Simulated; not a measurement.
# Cu2Te2, a composed functional: a self-consistent calculation at fixed positions

Program: an electronic-structure code (development build), plane waves with its own PAW datasets. The cell is strained, with displaced atoms. It was generated, and needn't be a real material.

## Input

Lengths are in Å, energies in eV and positions fractional. Keys for the starting density, mixing and convergence are left out.

```yaml
crystal:
  lattice:
    - [3.071075, 0.017099, -0.015602]
    - [0.022174, 4.026597, 0.047897]
    - [-0.034526, 0.081734, 6.822851]
  atoms:
    - { symbol: Cu, position: [0.008292, 0.512839, 0.462918], spin: 1.0 }
    - { symbol: Cu, position: [0.471674, 0.983935, 0.518959], spin: 1.0 }
    - { symbol: Te, position: [0.005525, 0.984937, 0.185006], spin: 0.0 }
    - { symbol: Te, position: [0.449374, 0.484364, 0.758565], spin: 0.0 }
kpoints:
  mp_grid: { grid: [4, 3, 2], shift: [0, 0, 0] }
magnetization:
  spin_polarized: true
scf:
  occupations: { method: fermi_dirac }
hamiltonian:
  pseudopotentials: { kind: paw }
  xc:
    exchange: pbe
    correlation: pbe
    exx: [{ coeff: 0.272, omega: 1.089 }, { coeff: 0.079 }]
basis:
  ecutwfc: 420
```

## Result

The hybrid ran on the mesh above. Its free energy and density were then corrected to a 6×5×3 mesh, by adding the change that a PBE run showed between the two meshes.

- Free energy: -27216.1184 eV per cell, -6804.0296 eV per atom (its zero depends on the PAW datasets)
- Valence electrons: 70
- k-points at the start of the run: 14
- Spin: collinear, with every site's spin moment under 0.01 μB

Electrons near each atom are the smooth valence density's integral over a sphere (radii in Å: Cu 1.40, Te 1.40). The spheres may overlap, only waves up to 11 Å⁻¹ are summed, and the values aren't ionic charges.

| Atom | Electrons |
|---|---|
| Cu 1 | 18.79 |
| Cu 2 | 18.73 |
| Te 3 | 14.08 |
| Te 4 | 14.21 |

Long-wave Fourier components of the smooth valence density, as its integral over the cell times exp(-iG·r), in electrons:

| h k l | d, Å | Re | Im |
|---|---|---|---|
| 0 0 1 | 6.821 | -28.8 | -0.87 |
| 0 1 0 | 4.026 | -0.04 | 2.91 |
| 0 1 1 | 3.504 | 5.36 | -17.1 |
| 0 1 -1 | 3.431 | 1.24 | 12.0 |
| 0 0 2 | 3.411 | 11.3 | -3.19 |
| 1 0 0 | 3.071 | 0.69 | -6.74 |
| 1 0 -1 | 2.811 | 0.53 | 24.4 |
| 1 0 1 | 2.789 | 5.71 | -18.3 |
| 0 1 2 | 2.634 | 4.06 | -13.5 |
| 0 1 -2 | 2.572 | 3.04 | 18.4 |
| 1 1 0 | 2.455 | -11.0 | 1.71 |
| 1 -1 0 | 2.428 | -11.1 | -0.70 |
| 1 1 1 | 2.314 | 25.8 | 3.57 |
| 1 1 -1 | 2.305 | 29.2 | 0.73 |

This state isn't known to be the ground state.
